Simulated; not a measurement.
# I2Se4, PBE: a self-consistent calculation at fixed positions

Program: an electronic-structure code (development build), plane waves with its own PAW datasets. The cell is a known structure type with other elements put in, then strained and with its atoms displaced. It was generated, and needn't be a real material.

## Input

Lengths are in Å, energies in eV and positions fractional. Keys for the starting density, mixing and convergence are left out.

```yaml
crystal:
  lattice:
    - [1.930237, 3.232528, 0.12193]
    - [-1.825648, 3.172143, 0.042133]
    - [0.31458, 0.373417, 15.084388]
  atoms:
    - { symbol: I, position: [0.358756, 0.298209, 0.253028] }
    - { symbol: I, position: [0.647364, 0.712886, 0.743913] }
    - { symbol: Se, position: [0.236972, 0.416282, 0.627905] }
    - { symbol: Se, position: [0.621205, 0.652346, 0.135432] }
    - { symbol: Se, position: [0.261751, 0.426727, 0.890206] }
    - { symbol: Se, position: [0.732287, 0.599446, 0.352898] }
kpoints:
  mp_grid: { grid: [6, 6, 2], shift: [0.5, 0.5, 0.5] }
magnetization:
  spin_polarized: false
scf:
  occupations: { method: fermi_dirac }
  lower_state_search: "off"
hamiltonian:
  pseudopotentials: { kind: paw }
  xc: pbe
basis:
  ecutwfc: 420
```

## Result

- Free energy: -36895.7664 eV per cell, -6149.2944 eV per atom (its zero depends on the PAW datasets)
- Energy extrapolated to zero smearing: -36895.6852 eV per cell
- Valence electrons: 98
- k-points at the start of the run: 36
- Spin: not polarised

Electrons near each atom are the smooth valence density's integral over a sphere (radii in Å: I 1.40, Se 1.40). The spheres may overlap, only waves up to 11 Å⁻¹ are summed, and the values aren't ionic charges.

| Atom | Electrons |
|---|---|
| I 1 | 15.16 |
| I 2 | 14.96 |
| Se 3 | 14.90 |
| Se 4 | 14.92 |
| Se 5 | 14.64 |
| Se 6 | 15.08 |

Long-wave Fourier components of the smooth valence density, as its integral over the cell times exp(-iG·r), in electrons:

| h k l | d, Å | Re | Im |
|---|---|---|---|
| 0 0 1 | 15.060 | 1.18 | -3.02 |
| 0 0 2 | 7.530 | -34.2 | -1.28 |
| 0 0 3 | 5.020 | 7.31 | 8.67 |
| 0 0 4 | 3.765 | -22.5 | 3.10 |
| 1 0 0 | 3.281 | -22.6 | -3.20 |
| 1 0 1 | 3.247 | 7.95 | 4.98 |
| 1 1 0 | 3.198 | -30.4 | -0.71 |
| 0 1 0 | 3.194 | -41.0 | 5.39 |
| 1 0 -1 | 3.166 | -19.0 | -10.1 |
| 1 1 1 | 3.160 | -8.89 | -2.18 |
| 0 1 -1 | 3.131 | 1.06 | 2.43 |
| 0 1 1 | 3.118 | -0.28 | 1.45 |
| 1 1 -1 | 3.098 | 16.3 | 2.80 |
| 1 0 2 | 3.077 | 11.5 | -0.71 |

This state isn't known to be the ground state.
